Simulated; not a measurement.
# Au4K2, r2SCAN: a self-consistent calculation at fixed positions

Program: an electronic-structure code (development build), plane waves with its own PAW datasets. The cell is a known structure type with other elements put in, at an estimated volume, with no exact symmetry. It was generated, and needn't be a real material.

## Input

Lengths are in Å, energies in eV and positions fractional. Keys for the starting density, mixing and convergence are left out.

```yaml
crystal:
  lattice:
    - [0.02126344, 4.65209209, 0.00413514]
    - [3.64994554, -2.30584335, 3.945537]
    - [3.68914275, 2.33922128, -3.9621003]
  atoms:
    - { symbol: Au, position: [0.267753, 0.303893, 0.075122] }
    - { symbol: Au, position: [0.364972, 0.852522, 0.690916] }
    - { symbol: Au, position: [0.676351, 0.067521, 0.243923] }
    - { symbol: Au, position: [0.638232, 0.728033, 0.962784] }
    - { symbol: K, position: [0.912142, 0.694406, 0.336111] }
    - { symbol: K, position: [0.012936, 0.311166, 0.696429] }
kpoints:
  mp_grid: { grid: [5, 4, 4], shift: [0.0, 0.5, 0.0] }
magnetization:
  spin_polarized: false
scf:
  occupations: { method: fermi_dirac }
  lower_state_search: "off"
hamiltonian:
  pseudopotentials: { kind: paw }
  xc: r2scan
basis:
  ecutwfc: 500
```

## Result

- Free energy: -55738.0137 eV per cell, -9289.6689 eV per atom (its zero depends on the PAW datasets)
- Energy extrapolated to zero smearing: -55737.9892 eV per cell
- Valence electrons: 94
- k-points at the start of the run: 40
- Spin: not polarised

Electrons near each atom are the smooth valence density's integral over a sphere (radii in Å: Au 1.40, K 1.40). The spheres may overlap, only waves up to 11 Å⁻¹ are summed, and the values aren't ionic charges.

| Atom | Electrons |
|---|---|
| Au 1 | 18.08 |
| Au 2 | 17.89 |
| Au 3 | 18.23 |
| Au 4 | 18.24 |
| K 5 | 7.97 |
| K 6 | 7.94 |

Long-wave Fourier components of the smooth valence density, as its integral over the cell times exp(-iG·r), in electrons:

| h k l | d, Å | Re | Im |
|---|---|---|---|
| 0 0 1 | 5.393 | 18.9 | -4.07 |
| 0 1 0 | 5.368 | 11.7 | 7.18 |
| 1 0 0 | 4.013 | -15.3 | 1.49 |
| 1 -1 1 | 4.007 | 25.9 | 2.82 |
| 0 1 -1 | 3.956 | 8.55 | -0.11 |
| 1 0 1 | 3.945 | 5.10 | -1.75 |
| 1 -1 0 | 3.913 | 0.04 | 20.7 |
| 0 1 1 | 3.669 | -21.6 | -7.09 |
| 1 -1 2 | 2.795 | 39.1 | 3.11 |
| 1 1 0 | 2.792 | -21.2 | -4.46 |
| 1 0 -1 | 2.787 | -22.2 | 2.65 |
| 1 -2 1 | 2.776 | 8.50 | 5.24 |
| 1 0 2 | 2.720 | -21.7 | 0.19 |
| 1 1 1 | 2.716 | 16.9 | 6.80 |

This state isn't known to be the ground state.
